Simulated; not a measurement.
# EuAg4In8, PBE: a self-consistent calculation at fixed positions

Program: an electronic-structure code (development build), plane waves with its own PAW datasets. The cell matches entry 1561974 of the Crystallography Open Database, at 1.040 times its volume per atom.

## Input

Lengths are in Å, energies in eV and positions fractional. Keys for the starting density, mixing and convergence are left out.

```yaml
crystal:
  lattice:
    - [0.0, 0.0, 5.823973]
    - [4.960538, -4.960538, 2.911987]
    - [4.960538, 4.960538, -2.911987]
  atoms:
    - { symbol: Eu, position: [0.0, 0.0, 0.0] }
    - { symbol: Ag, position: [0.5, 0.0, 0.5] }
    - { symbol: Ag, position: [0.5, 0.5, 0.0] }
    - { symbol: Ag, position: [0.0, 0.0, 0.5] }
    - { symbol: Ag, position: [0.0, 0.5, 0.0] }
    - { symbol: In, position: [0.0, 0.34717, 0.34717] }
    - { symbol: In, position: [0.34717, 0.65283, 0.34717] }
    - { symbol: In, position: [0.0, 0.65283, 0.65283] }
    - { symbol: In, position: [0.65283, 0.34717, 0.65283] }
    - { symbol: In, position: [0.5, 0.78803, 0.78803] }
    - { symbol: In, position: [0.28803, 0.21197, 0.78803] }
    - { symbol: In, position: [0.5, 0.21197, 0.21197] }
    - { symbol: In, position: [0.71197, 0.78803, 0.21197] }
kpoints:
  mp_grid: { grid: [4, 3, 3], shift: [0.0, 0.5, 0.5] }
magnetization:
  spin_polarized: false
scf:
  occupations: { method: fermi_dirac }
  lower_state_search: "off"
hamiltonian:
  pseudopotentials: { kind: paw }
  xc: pbe
basis:
  ecutwfc: 420
```

## Result

- Free energy: -83906.4684 eV per cell, -6454.3437 eV per atom (its zero depends on the PAW datasets)
- Energy extrapolated to zero smearing: -83905.9889 eV per cell
- Valence electrons: 197
- k-points at the start of the run: 14
- Spin: not polarised

Electrons near each atom are the smooth valence density's integral over a sphere (radii in Å: Eu 1.40, Ag 1.40, In 1.40). The spheres may overlap, only waves up to 11 Å⁻¹ are summed, and the values aren't ionic charges.

| Atom | Electrons |
|---|---|
| Eu 1 | 14.70 |
| Ag 2 | 18.12 |
| Ag 3 | 18.12 |
| Ag 4 | 18.12 |
| Ag 5 | 18.12 |
| In 6 | 11.45 |
| In 7 | 11.45 |
| In 8 | 11.45 |
| In 9 | 11.45 |
| In 10 | 11.53 |
| In 11 | 11.53 |
| In 12 | 11.53 |
| In 13 | 11.53 |

Long-wave Fourier components of the smooth valence density, as its integral over the cell times exp(-iG·r), in electrons:

| h k l | d, Å | Re | Im |
|---|---|---|---|
| 0 0 1 | 7.015 | -0.63 | 0.00 |
| 0 1 0 | 7.015 | -0.63 | 0.00 |
| 1 0 0 | 5.022 | -3.50 | 0.00 |
| 1 0 -1 | 5.022 | -3.51 | 0.00 |
| 1 1 0 | 5.022 | -3.51 | 0.00 |
| 1 1 -1 | 5.022 | -3.50 | 0.00 |
| 0 1 -1 | 4.960 | -35.4 | 0.00 |
| 0 1 1 | 4.960 | -35.4 | 0.00 |
| 1 0 1 | 3.529 | 6.35 | 0.00 |
| 1 1 -2 | 3.529 | 6.34 | 0.00 |
| 1 0 -2 | 3.529 | 6.33 | 0.00 |
| 1 1 1 | 3.529 | 6.34 | 0.00 |
| 1 2 -1 | 3.529 | 6.34 | 0.00 |
| 1 -1 0 | 3.529 | 6.35 | 0.00 |

This state isn't known to be the ground state.
